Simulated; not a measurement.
# GeH4, PBE: a self-consistent calculation at fixed positions

Program: an electronic-structure code (development build), plane waves with its own PAW datasets. The system is an isolated atom, molecule or cluster in a periodic box.

## Input

Lengths are in Å, energies in eV and positions fractional. Keys for the starting density, mixing and convergence are left out.

```yaml
crystal:
  lattice:
    - [11.108709, 0.0, 0.0]
    - [0.0, 11.054227, 0.0]
    - [0.0, 0.0, 10.574338]
  atoms:
    - { symbol: Ge, position: [0.50504232, 0.483307004, 0.490474112], spin: 1.0 }
    - { symbol: H, position: [0.57419027, 0.438765995, 0.607096491] }
    - { symbol: H, position: [0.463886446, 0.608004832, 0.519900098] }
    - { symbol: H, position: [0.598213343, 0.473278395, 0.392903509] }
    - { symbol: H, position: [0.401786657, 0.391995168, 0.473235815] }
kpoints:
  mp_grid: { grid: [1, 1, 1], shift: [0.0, 0.0, 0.0] }
magnetization:
  spin_polarized: true
scf:
  occupations: { method: fermi_dirac }
hamiltonian:
  pseudopotentials: { kind: paw }
  xc: pbe
basis:
  ecutwfc: 420
total_charge: -1
```

## Result

- Free energy: -4359.1480 eV per cell, -871.8296 eV per atom (its zero depends on the PAW datasets)
- Energy extrapolated to zero smearing: -4359.0786 eV per cell
- Valence electrons: 19
- k-points at the start of the run: 1
- Spin: collinear, with every site's spin moment under 0.01 μB

Electrons near each atom are the smooth valence density's integral over a sphere (radii in Å: Ge 1.40, H 0.66). The spheres may overlap, only waves up to 11 Å⁻¹ are summed, and the values aren't ionic charges.

| Atom | Electrons |
|---|---|
| Ge 1 | 13.70 |
| H 2 | 0.69 |
| H 3 | 0.71 |
| H 4 | 0.73 |
| H 5 | 0.68 |

Long-wave Fourier components of the smooth valence density, as its integral over the cell times exp(-iG·r), in electrons:

| h k l | d, Å | Re | Im |
|---|---|---|---|
| 1 0 0 | 11.109 | -16.9 | 0.66 |
| 0 1 0 | 11.054 | -16.8 | -1.96 |
| 0 0 1 | 10.574 | -16.9 | -0.83 |
| 1 1 0 | 7.836 | 15.9 | 0.94 |
| 1 -1 0 | 7.836 | 15.7 | -2.52 |
| 1 0 1 | 7.659 | 15.9 | 0.30 |
| 1 0 -1 | 7.659 | 15.9 | -1.13 |
| 0 1 1 | 7.641 | 15.6 | 2.59 |
| 0 1 -1 | 7.641 | 15.9 | 0.95 |
| 1 1 1 | 6.296 | -14.9 | -1.62 |
| 1 1 -1 | 6.296 | -15.0 | -0.42 |
| 1 -1 1 | 6.296 | -15.1 | 1.27 |
| 1 -1 -1 | 6.296 | -14.7 | 2.96 |
| 2 0 0 | 5.554 | 14.2 | -1.13 |

This state isn't known to be the ground state.
